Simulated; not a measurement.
# B2O6Ba2Na2, PBE: a self-consistent calculation at fixed positions

Program: an electronic-structure code (development build), plane waves with its own PAW datasets. The cell matches entry 1537543 of the Crystallography Open Database, at 1.000 times its volume per atom.

## Input

Lengths are in Å, energies in eV and positions fractional. Keys for the starting density, mixing and convergence are left out.

```yaml
crystal:
  lattice:
    - [4.780084, 2.780258, 0.0]
    - [4.780084, -2.780258, 0.0]
    - [0.960267, 0.0, -6.09731]
  atoms:
    - { symbol: B, position: [0.8321, 0.8321, 0.7574] }
    - { symbol: B, position: [0.1679, 0.1679, 0.2426] }
    - { symbol: O, position: [0.7022, 0.7022, 0.6795] }
    - { symbol: O, position: [0.2978, 0.2978, 0.3205] }
    - { symbol: Ba, position: [0.16655, 0.16655, 0.75665] }
    - { symbol: Ba, position: [0.83345, 0.83345, 0.24335] }
    - { symbol: O, position: [0.6854, 0.1102, 0.7904] }
    - { symbol: O, position: [0.8898, 0.3146, 0.2096] }
    - { symbol: O, position: [0.3146, 0.8898, 0.2096] }
    - { symbol: O, position: [0.1102, 0.6854, 0.7904] }
    - { symbol: Na, position: [0.5, 0.5, 0.0] }
    - { symbol: Na, position: [0.5, 0.5, 0.5] }
kpoints:
  mp_grid: { grid: [4, 4, 3], shift: [0.0, 0.0, 0.5] }
magnetization:
  spin_polarized: false
scf:
  occupations: { method: fermi_dirac }
  lower_state_search: "off"
hamiltonian:
  pseudopotentials: { kind: paw }
  xc: pbe
basis:
  ecutwfc: 420
```

## Result

- Free energy: -18603.6628 eV per cell, -1550.3052 eV per atom (its zero depends on the PAW datasets)
- Energy extrapolated to zero smearing: -18603.6628 eV per cell
- Valence electrons: 80
- k-points at the start of the run: 17
- Spin: not polarised

Electrons near each atom are the smooth valence density's integral over a sphere (radii in Å: B 1.15, O 0.95, Ba 1.40, Na 1.40). The spheres may overlap, only waves up to 11 Å⁻¹ are summed, and the values aren't ionic charges.

| Atom | Electrons |
|---|---|
| B 1 | 5.43 |
| B 2 | 5.43 |
| O 3 | 5.83 |
| O 4 | 5.83 |
| Ba 5 | 7.40 |
| Ba 6 | 7.40 |
| O 7 | 5.86 |
| O 8 | 5.86 |
| O 9 | 5.86 |
| O 10 | 5.86 |
| Na 11 | 8.42 |
| Na 12 | 8.38 |

Long-wave Fourier components of the smooth valence density, as the integral over the cell of the density times exp(-iG·r), in electrons:

| h k l | d, Å | Re | Im |
|---|---|---|---|
| 0 0 1 | 6.097 | 1.70 | 0.00 |
| 0 1 0 | 4.792 | -6.43 | 0.00 |
| 1 0 0 | 4.792 | -6.43 | 0.00 |
| 1 1 0 | 4.722 | 4.38 | 0.00 |
| 1 1 1 | 4.051 | -2.89 | 0.00 |
| 0 1 1 | 3.921 | -3.19 | 0.00 |
| 1 0 1 | 3.921 | -3.19 | 0.00 |
| 0 1 -1 | 3.631 | 8.62 | 0.00 |
| 1 0 -1 | 3.631 | 8.62 | 0.00 |
| 1 1 -1 | 3.480 | 13.0 | 0.00 |
| 0 0 2 | 3.049 | -18.3 | 0.00 |
| 1 -1 0 | 2.780 | 14.0 | 0.00 |
| 1 1 2 | 2.765 | 5.48 | 0.00 |
| 1 2 0 | 2.739 | -15.2 | 0.00 |

This state isn't known to be the ground state.
